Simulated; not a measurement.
# Co2ScSn, a composed functional: a self-consistent calculation at fixed positions

Program: an electronic-structure code (development build), plane waves with its own PAW datasets. The cell is strained, with displaced atoms. It was generated, and needn't be a real material.

## Input

Lengths are in Å, energies in eV and positions fractional. Keys for the starting density, mixing and convergence are left out.

```yaml
crystal:
  lattice:
    - [-0.003593, 3.115744, 3.112654]
    - [3.114293, 0.007226, 3.101836]
    - [3.12083, 3.111462, 0.000689]
  atoms:
    - { symbol: Co, position: [0.284317, 0.223223, 0.27997] }
    - { symbol: Co, position: [0.742053, 0.782975, 0.726155] }
    - { symbol: Sc, position: [0.52986, 0.511582, 0.481951] }
    - { symbol: Sn, position: [0.003598, 0.019481, 0.940986] }
kpoints:
  mp_grid: { grid: [3, 3, 3], shift: [0, 0, 0] }
magnetization:
  spin_polarized: false
scf:
  occupations: { method: fermi_dirac }
hamiltonian:
  pseudopotentials: { kind: paw }
  xc:
    exchange: pbe
    correlation: pbe
    exx: { coeff: 0.242, omega: 0.297 }
basis:
  ecutwfc: 420
```

## Result

The hybrid ran on the mesh above. Its free energy and density were then corrected to a 5×5×5 mesh, by adding the change that a PBE run showed between the two meshes.

- Free energy: -18412.5355 eV per cell, -4603.1339 eV per atom (its zero depends on the PAW datasets)
- Valence electrons: 59
- k-points at the start of the run: 14
- Spin: not polarised

Electrons near each atom are the smooth valence density's integral over a sphere (radii in Å: Co 1.39, Sc 1.40, Sn 1.40). The spheres may overlap, only waves up to 11 Å⁻¹ are summed, and the values aren't ionic charges.

| Atom | Electrons |
|---|---|
| Co 1 | 16.88 |
| Co 2 | 16.81 |
| Sc 3 | 9.71 |
| Sn 4 | 12.52 |

Long-wave Fourier components of the smooth valence density, as the integral over the cell of the density times exp(-iG·r), in electrons:

| h k l | d, Å | Re | Im |
|---|---|---|---|
| 1 0 0 | 3.601 | -1.41 | 1.45 |
| 1 1 1 | 3.595 | 5.11 | 2.79 |
| 0 0 1 | 3.594 | -3.14 | 2.67 |
| 0 1 0 | 3.584 | 7.26 | -0.72 |
| 0 1 1 | 3.119 | -11.2 | 3.37 |
| 1 0 1 | 3.110 | -10.2 | 4.94 |
| 1 1 0 | 3.107 | -11.1 | -0.28 |
| 1 0 -1 | 2.205 | 30.6 | -4.92 |
| 1 1 2 | 2.203 | 29.2 | 0.33 |
| 2 1 1 | 2.202 | 29.8 | -4.40 |
| 1 -1 0 | 2.201 | 30.0 | -1.18 |
| 1 2 1 | 2.198 | 30.7 | -3.28 |
| 0 1 -1 | 2.194 | 29.0 | -3.59 |
| 1 -1 -1 | 1.882 | 3.73 | -0.57 |

This state isn't known to be the ground state. Spin polarisation was switched off, and a magnetic state may lie much lower.
